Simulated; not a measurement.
# Si4Ce2Pt4, PBE +U: a self-consistent calculation at fixed positions

Program: an electronic-structure code (development build), plane waves with its own PAW datasets. The cell is a known structure type with other elements put in, at an estimated volume. It was generated, and needn't be a real material.

## Input

Lengths are in Å, energies in eV and positions fractional. Keys for the starting density, mixing and convergence are left out.

```yaml
crystal:
  lattice:
    - [4.22562904, 4.22562904, 0.0]
    - [6.33844355, 2.11281452, -4.87062714]
    - [2.11281452, 6.33844355, -4.87062714]
  atoms:
    - { symbol: Si, position: [0.25, 0.125, 0.125] }
    - { symbol: Si, position: [0.75, 0.625, 0.625] }
    - { symbol: Si, position: [0.25, 0.375, 0.375] }
    - { symbol: Si, position: [0.75, 0.875, 0.875] }
    - { symbol: Ce, position: [0.0, 0.0, 0.0], spin: 1.0 }
    - { symbol: Ce, position: [0.5, 0.5, 0.5], spin: -1.0 }
    - { symbol: Pt, position: [0.25, 0.0, 0.5] }
    - { symbol: Pt, position: [0.75, 0.5, 0.0] }
    - { symbol: Pt, position: [0.25, 0.5, 0.0] }
    - { symbol: Pt, position: [0.75, 0.0, 0.5] }
kpoints:
  mp_grid: { grid: [5, 4, 4], shift: [0.0, 0.5, 0.5] }
magnetization:
  spin_polarized: true
scf:
  occupations: { method: fermi_dirac }
hamiltonian:
  pseudopotentials: { kind: paw }
  xc: pbe
  hubbard:
    projectors: all-electron-ortho-atomic
    sites: [{ species: Ce, l: f, u_eff: 2.2 }]
basis:
  ecutwfc: 420
```

## Result

- Free energy: -65795.2757 eV per cell, -6579.5276 eV per atom (its zero depends on the PAW datasets)
- Energy extrapolated to zero smearing: -65795.1688 eV per cell
- Valence electrons: 112
- k-points at the start of the run: 40 (the crystal's symmetry wasn't imposed)
- Spin: collinear
- Total spin moment of the cell: about 0.0 μB

Electrons near each atom are the smooth valence density's integral over a sphere (radii in Å: Si 1.40, Ce 1.40, Pt 1.40). The spheres may overlap, only waves up to 11 Å⁻¹ are summed, and the values aren't ionic charges. The spin moments are the program's own, from other spheres that don't overlap.

| Atom | Electrons | Spin moment, μB |
|---|---|---|
| Si 1 | 3.86 | 0.00 |
| Si 2 | 3.86 | 0.00 |
| Si 3 | 3.86 | 0.00 |
| Si 4 | 3.86 | 0.00 |
| Ce 5 | 9.35 | 0.94 |
| Ce 6 | 9.35 | -0.94 |
| Pt 7 | 17.28 | 0.00 |
| Pt 8 | 17.28 | 0.00 |
| Pt 9 | 17.28 | 0.00 |
| Pt 10 | 17.28 | 0.00 |

Long-wave Fourier components of the smooth valence density, as its integral over the cell times exp(-iG·r), in electrons:

| h k l | d, Å | Re | Im |
|---|---|---|---|
| 0 1 1 | 4.871 | -42.5 | 0.00 |
| 1 0 1 | 3.877 | 7.75 | 0.00 |
| 1 1 0 | 3.877 | 7.75 | 0.00 |
| 1 1 2 | 3.877 | 7.75 | 0.00 |
| 1 2 1 | 3.877 | 7.75 | 0.00 |
| 2 2 2 | 2.988 | -30.1 | 0.00 |
| 0 1 -1 | 2.988 | -30.1 | 0.00 |
| 1 0 -1 | 2.575 | 8.44 | 0.00 |
| 1 -1 0 | 2.575 | 8.41 | 0.00 |
| 1 2 3 | 2.575 | 8.42 | 0.00 |
| 1 3 2 | 2.575 | 8.44 | 0.00 |
| 2 1 1 | 2.547 | 43.0 | 0.00 |
| 2 3 3 | 2.547 | 43.0 | 0.00 |
| 0 0 2 | 2.547 | 43.0 | 0.00 |

This state isn't known to be the ground state. An open f shell has many self-consistent states, and a run often ends in a higher one.
